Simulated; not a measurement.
# PbCuS3, a composed functional: a self-consistent calculation at fixed positions

Program: an electronic-structure code (development build), plane waves with its own PAW datasets. The cell is a known structure type with other elements put in, at an estimated volume. It was generated, and needn't be a real material.

## Input

Lengths are in Å, energies in eV and positions fractional. Keys for the starting density, mixing and convergence are left out.

```yaml
crystal:
  lattice:
    - [4.47586157, 0.0, 0.0]
    - [0.0, 4.47586157, 0.0]
    - [0.0, 0.0, 4.74686844]
  atoms:
    - { symbol: Pb, position: [0.0, 0.0, 0.0] }
    - { symbol: Cu, position: [0.5, 0.5, 0.5368], spin: 1.0 }
    - { symbol: S, position: [0.5, 0.5, 0.11] }
    - { symbol: S, position: [0.5, 0.0, 0.609] }
    - { symbol: S, position: [0.0, 0.5, 0.609] }
kpoints:
  mp_grid: { grid: [2, 2, 2], shift: [0, 0, 0] }
magnetization:
  spin_polarized: true
scf:
  occupations: { method: fermi_dirac }
hamiltonian:
  pseudopotentials: { kind: paw }
  xc:
    exchange: pbe
    correlation: pbe
    exx: { coeff: 0.21, omega: 0.143 }
basis:
  ecutwfc: 420
```

## Result

The hybrid ran on the mesh above. Its free energy and density were then corrected to a 4×4×4 mesh, by adding the change that a PBE run showed between the two meshes.

- Free energy: -21239.8898 eV per cell, -4247.9780 eV per atom (its zero depends on the PAW datasets)
- Valence electrons: 51
- k-points at the start of the run: 6
- Spin: collinear
- Total spin moment of the cell: about 0.2 μB

Electrons near each atom are the smooth valence density's integral over a sphere (radii in Å: Pb 1.40, Cu 1.40, S 1.32). The spheres may overlap, only waves up to 11 Å⁻¹ are summed, and the values aren't ionic charges. The spin moments are the program's own, from other spheres that don't overlap.

| Atom | Electrons | Spin moment, μB |
|---|---|---|
| Pb 1 | 11.79 | 0.00 |
| Cu 2 | 19.31 | 0.04 |
| S 3 | 5.36 | 0.05 |
| S 4 | 5.29 | 0.04 |
| S 5 | 5.29 | 0.04 |

Long-wave Fourier components of the smooth valence density, as its integral over the cell times exp(-iG·r), in electrons:

| h k l | d, Å | Re | Im |
|---|---|---|---|
| 0 0 1 | 4.747 | -9.23 | 6.53 |
| 0 1 0 | 4.476 | -10.6 | 0.00 |
| 1 0 0 | 4.476 | -10.6 | 0.00 |
| 0 1 1 | 3.256 | 20.3 | -1.50 |
| 0 1 -1 | 3.256 | 20.3 | 1.50 |
| 1 0 1 | 3.256 | 20.3 | -1.50 |
| 1 0 -1 | 3.256 | 20.3 | 1.50 |
| 1 1 0 | 3.165 | 19.8 | 0.00 |
| 1 -1 0 | 3.165 | 19.8 | 0.00 |
| 1 1 1 | 2.633 | -2.22 | -0.74 |
| 1 1 -1 | 2.633 | -2.22 | 0.74 |
| 1 -1 1 | 2.633 | -2.22 | -0.74 |
| 1 -1 -1 | 2.633 | -2.22 | 0.74 |
| 0 0 2 | 2.373 | 18.0 | -10.2 |

This state isn't known to be the ground state.
